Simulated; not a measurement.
# Se2La2, r2SCAN: a self-consistent calculation at fixed positions

Program: an electronic-structure code (development build), plane waves with its own PAW datasets. The cell is strained, with displaced atoms. It was generated, and needn't be a real material.

## Input

Lengths are in Å, energies in eV and positions fractional. Keys for the starting density, mixing and convergence are left out.

```yaml
crystal:
  lattice:
    - [-2.979372, -0.028574, 3.056787]
    - [3.051558, -0.078232, 3.128972]
    - [-0.049658, 5.807129, -0.106805]
  atoms:
    - { symbol: Se, position: [0.021545, 0.001969, 0.502397] }
    - { symbol: Se, position: [0.502225, 0.527477, 0.022075] }
    - { symbol: La, position: [0.994374, 0.006881, 0.991468] }
    - { symbol: La, position: [0.495897, 0.488148, 0.48628] }
kpoints:
  mp_grid: { grid: [4, 4, 3], shift: [0.5, 0.0, 0.5] }
magnetization:
  spin_polarized: false
scf:
  occupations: { method: fermi_dirac }
  lower_state_search: "off"
hamiltonian:
  pseudopotentials: { kind: paw }
  xc: r2scan
basis:
  ecutwfc: 500
```

## Result

- Free energy: -23494.1970 eV per cell, -5873.5493 eV per atom (its zero depends on the PAW datasets)
- Energy extrapolated to zero smearing: -23494.1553 eV per cell
- Valence electrons: 54
- k-points at the start of the run: 24
- Spin: not polarised

Electrons near each atom are the smooth valence density's integral over a sphere (radii in Å: Se 1.40, La 1.40). The spheres may overlap, only waves up to 11 Å⁻¹ are summed, and the values aren't ionic charges.

| Atom | Electrons |
|---|---|
| Se 1 | 15.28 |
| Se 2 | 15.30 |
| La 3 | 8.25 |
| La 4 | 8.29 |

Long-wave Fourier components of the smooth valence density, as the integral over the cell of the density times exp(-iG·r), in electrons:

| h k l | d, Å | Re | Im |
|---|---|---|---|
| 0 0 1 | 5.804 | -0.12 | -2.03 |
| 0 1 0 | 4.367 | 0.20 | 1.34 |
| 1 0 0 | 4.267 | -0.12 | -1.54 |
| 0 1 -1 | 3.553 | -13.9 | -0.19 |
| 1 0 -1 | 3.459 | -13.8 | -0.44 |
| 0 1 1 | 3.430 | -13.4 | 4.82 |
| 1 0 1 | 3.417 | -13.7 | 4.58 |
| 1 1 0 | 3.091 | 30.4 | -3.33 |
| 1 -1 0 | 3.014 | 29.8 | 0.51 |
| 0 0 2 | 2.902 | 28.3 | -2.22 |
| 1 1 -1 | 2.769 | 0.07 | 0.63 |
| 1 -1 1 | 2.693 | 0.07 | 1.88 |
| 1 1 1 | 2.689 | -0.35 | -2.06 |
| 1 -1 -1 | 2.658 | -0.36 | 4.53 |

This state isn't known to be the ground state.
